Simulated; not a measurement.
# Br2Ba2H2, PBE: a self-consistent calculation at fixed positions

Program: an electronic-structure code (development build), plane waves with its own PAW datasets. The cell is strained, with displaced atoms. It was generated, and needn't be a real material.

## Input

Lengths are in Å, energies in eV and positions fractional. Keys for the starting density, mixing and convergence are left out.

```yaml
crystal:
  lattice:
    - [4.426149, -0.01139, 0.006192]
    - [-0.01139, 4.484319, 0.017542]
    - [0.010097, 0.028605, 7.303925]
  atoms:
    - { symbol: Br, position: [0.236392, 0.242414, 0.65074] }
    - { symbol: Br, position: [0.778943, 0.734714, 0.3529] }
    - { symbol: Ba, position: [0.239275, 0.274426, 0.189511] }
    - { symbol: Ba, position: [0.775511, 0.756101, 0.816482] }
    - { symbol: H, position: [0.708034, 0.224769, 0.993266] }
    - { symbol: H, position: [0.246947, 0.743511, 0.988186] }
kpoints:
  mp_grid: { grid: [4, 4, 3], shift: [0.5, 0.5, 0.5] }
magnetization:
  spin_polarized: false
scf:
  occupations: { method: fermi_dirac }
  lower_state_search: "off"
hamiltonian:
  pseudopotentials: { kind: paw }
  xc: pbe
basis:
  ecutwfc: 420
```

## Result

- Free energy: -17505.5729 eV per cell, -2917.5955 eV per atom (its zero depends on the PAW datasets)
- Energy extrapolated to zero smearing: -17505.5729 eV per cell
- Valence electrons: 36
- k-points at the start of the run: 24
- Spin: not polarised

Electrons near each atom are the smooth valence density's integral over a sphere (radii in Å: Br 1.40, Ba 1.40, H 0.66). The spheres may overlap, only waves up to 11 Å⁻¹ are summed, and the values aren't ionic charges.

| Atom | Electrons |
|---|---|
| Br 1 | 6.12 |
| Br 2 | 6.12 |
| Ba 3 | 7.36 |
| Ba 4 | 7.37 |
| H 5 | 0.66 |
| H 6 | 0.66 |

Long-wave Fourier components of the smooth valence density, as the integral over the cell of the density times exp(-iG·r), in electrons:

| h k l | d, Å | Re | Im |
|---|---|---|---|
| 0 0 1 | 7.304 | 1.05 | 0.11 |
| 0 1 0 | 4.484 | -0.79 | 0.06 |
| 1 0 0 | 4.426 | 2.35 | -0.15 |
| 0 1 1 | 3.835 | -2.40 | 1.50 |
| 0 1 -1 | 3.808 | 2.45 | -1.21 |
| 1 0 1 | 3.790 | -2.83 | 0.16 |
| 1 0 -1 | 3.781 | 1.90 | 0.00 |
| 0 0 2 | 3.652 | -6.97 | 0.51 |
| 1 -1 0 | 3.158 | 11.9 | -0.46 |
| 1 1 0 | 3.142 | -12.0 | 1.28 |
| 1 -1 -1 | 2.902 | -2.65 | 0.39 |
| 1 -1 1 | 2.895 | -1.97 | 0.46 |
| 1 1 1 | 2.894 | 2.41 | 0.97 |
| 1 1 -1 | 2.878 | 2.12 | 0.65 |

This state isn't known to be the ground state.
